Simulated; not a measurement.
# F6CrHg, r2SCAN: a self-consistent calculation at fixed positions

Program: an electronic-structure code (development build), plane waves with its own PAW datasets. The cell is strained, with displaced atoms. It was generated, and needn't be a real material.

## Input

Lengths are in Å, energies in eV and positions fractional. Keys for the starting density, mixing and convergence are left out.

```yaml
crystal:
  lattice:
    - [5.212735, 0.083176, -0.205787]
    - [-2.534335, 4.510468, 0.011061]
    - [-0.238841, -3.133026, 4.850426]
  atoms:
    - { symbol: F, position: [0.209127, 0.837939, 0.772703] }
    - { symbol: F, position: [0.878902, 0.152436, 0.767811] }
    - { symbol: F, position: [0.630241, 0.515719, 0.760944] }
    - { symbol: F, position: [0.761004, 0.15741, 0.22338] }
    - { symbol: F, position: [0.010141, 0.812469, 0.210498] }
    - { symbol: F, position: [0.367499, 0.419531, 0.187187] }
    - { symbol: Cr, position: [0.983371, 0.957397, 0.976118] }
    - { symbol: Hg, position: [0.520198, 0.991764, 0.512752] }
kpoints:
  mp_grid: { grid: [4, 5, 4], shift: [0.0, 0.0, 0.0] }
magnetization:
  spin_polarized: false
scf:
  occupations: { method: gaussian, width: 0.0203 }
  lower_state_search: "off"
hamiltonian:
  pseudopotentials: { kind: paw }
  xc: r2scan
basis:
  ecutwfc: 500
```

## Result

- Free energy: -22066.1000 eV per cell, -2758.2625 eV per atom (its zero depends on the PAW datasets)
- Energy extrapolated to zero smearing: -22066.0968 eV per cell
- Valence electrons: 76
- k-points at the start of the run: 42
- Spin: not polarised

Electrons near each atom are the smooth valence density's integral over a sphere (radii in Å: F 0.96, Cr 1.40, Hg 1.40). The spheres may overlap, only waves up to 11 Å⁻¹ are summed, and the values aren't ionic charges.

| Atom | Electrons |
|---|---|
| F 1 | 6.69 |
| F 2 | 6.83 |
| F 3 | 6.75 |
| F 4 | 6.64 |
| F 5 | 6.67 |
| F 6 | 6.68 |
| Cr 7 | 14.24 |
| Hg 8 | 18.72 |

Long-wave Fourier components of the smooth valence density, as its integral over the cell times exp(-iG·r), in electrons:

| h k l | d, Å | Re | Im |
|---|---|---|---|
| 0 0 1 | 4.775 | 2.30 | 3.51 |
| 0 1 -1 | 4.384 | -1.84 | -1.11 |
| 1 -1 0 | 4.315 | -2.12 | -1.55 |
| 1 0 0 | 4.248 | -0.19 | 7.13 |
| 1 0 -1 | 4.018 | 27.1 | -1.32 |
| 0 1 0 | 3.773 | 25.3 | 1.81 |
| 1 -1 1 | 3.705 | 27.7 | -6.96 |
| 0 1 -2 | 2.868 | 20.2 | 1.24 |
| 1 -1 -1 | 2.860 | 19.6 | -1.62 |
| 1 0 1 | 2.706 | 18.7 | -1.57 |
| 1 1 -1 | 2.653 | 4.70 | -0.43 |
| 2 -1 0 | 2.599 | 6.27 | -6.52 |
| 1 -2 1 | 2.586 | 3.12 | -6.34 |
| 1 0 -2 | 2.530 | -5.37 | -6.63 |

This state isn't known to be the ground state.
